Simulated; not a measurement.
# Pr4C4Br, PBE: a self-consistent calculation at fixed positions

Program: an electronic-structure code (development build), plane waves with its own PAW datasets. The system is an isolated atom, molecule or cluster in a periodic box.

## Input

Lengths are in Å, energies in eV and positions fractional. Keys for the starting density, mixing and convergence are left out.

```yaml
crystal:
  lattice:
    - [14.636191, 0.0, 0.0]
    - [0.0, 13.601719, 0.0]
    - [0.0, 0.0, 13.69126]
  atoms:
    - { symbol: Pr, position: [0.555029533, 0.643139019, 0.380066608] }
    - { symbol: Pr, position: [0.33163839, 0.483908784, 0.424882658] }
    - { symbol: C, position: [0.473266637, 0.505826634, 0.354527121] }
    - { symbol: Pr, position: [0.66836161, 0.514546476, 0.60468153] }
    - { symbol: C, position: [0.639235743, 0.520466177, 0.445776858] }
    - { symbol: Pr, position: [0.448939701, 0.356860981, 0.645472879] }
    - { symbol: Br, position: [0.467690417, 0.575467808, 0.575061491] }
    - { symbol: C, position: [0.586657015, 0.374273577, 0.573701655] }
    - { symbol: C, position: [0.424261889, 0.361578871, 0.480717736] }
kpoints:
  mp_grid: { grid: [1, 1, 1], shift: [0.0, 0.0, 0.0] }
magnetization:
  spin_polarized: false
scf:
  occupations: { method: gaussian, width: 0.1991 }
  lower_state_search: "off"
hamiltonian:
  pseudopotentials: { kind: paw }
  xc: pbe
basis:
  ecutwfc: 420
```

## Result

- Free energy: -31509.2615 eV per cell, -3501.0291 eV per atom (its zero depends on the PAW datasets)
- Energy extrapolated to zero smearing: -31508.6958 eV per cell
- Valence electrons: 75
- k-points at the start of the run: 1
- Spin: not polarised

Electrons near each atom are the smooth valence density's integral over a sphere (radii in Å: Pr 1.40, C 1.06, Br 1.40). The spheres may overlap, only waves up to 11 Å⁻¹ are summed, and the values aren't ionic charges.

| Atom | Electrons |
|---|---|
| Pr 1 | 10.66 |
| Pr 2 | 10.62 |
| C 3 | 3.42 |
| Pr 4 | 10.66 |
| C 5 | 3.47 |
| Pr 6 | 10.64 |
| Br 7 | 6.08 |
| C 8 | 3.42 |
| C 9 | 3.41 |

Long-wave Fourier components of the smooth valence density, as its integral over the cell times exp(-iG·r), in electrons:

| h k l | d, Å | Re | Im |
|---|---|---|---|
| 1 0 0 | 14.636 | -55.9 | 1.72 |
| 0 0 1 | 13.691 | -57.1 | 2.86 |
| 0 1 0 | 13.602 | -59.1 | -2.62 |
| 1 0 1 | 9.999 | 36.7 | -3.16 |
| 1 0 -1 | 9.999 | 47.0 | 0.99 |
| 1 1 0 | 9.963 | 34.9 | 0.32 |
| 1 -1 0 | 9.963 | 49.7 | -3.83 |
| 0 1 1 | 9.649 | 57.4 | 0.15 |
| 0 1 -1 | 9.649 | 33.8 | 3.21 |
| 1 1 1 | 8.056 | -31.3 | 1.75 |
| 1 1 -1 | 8.056 | -22.3 | -2.00 |
| 1 -1 1 | 8.056 | -19.8 | 2.20 |
| 1 -1 -1 | 8.056 | -54.9 | 2.30 |
| 2 0 0 | 7.318 | 18.6 | -0.79 |

This state isn't known to be the ground state.
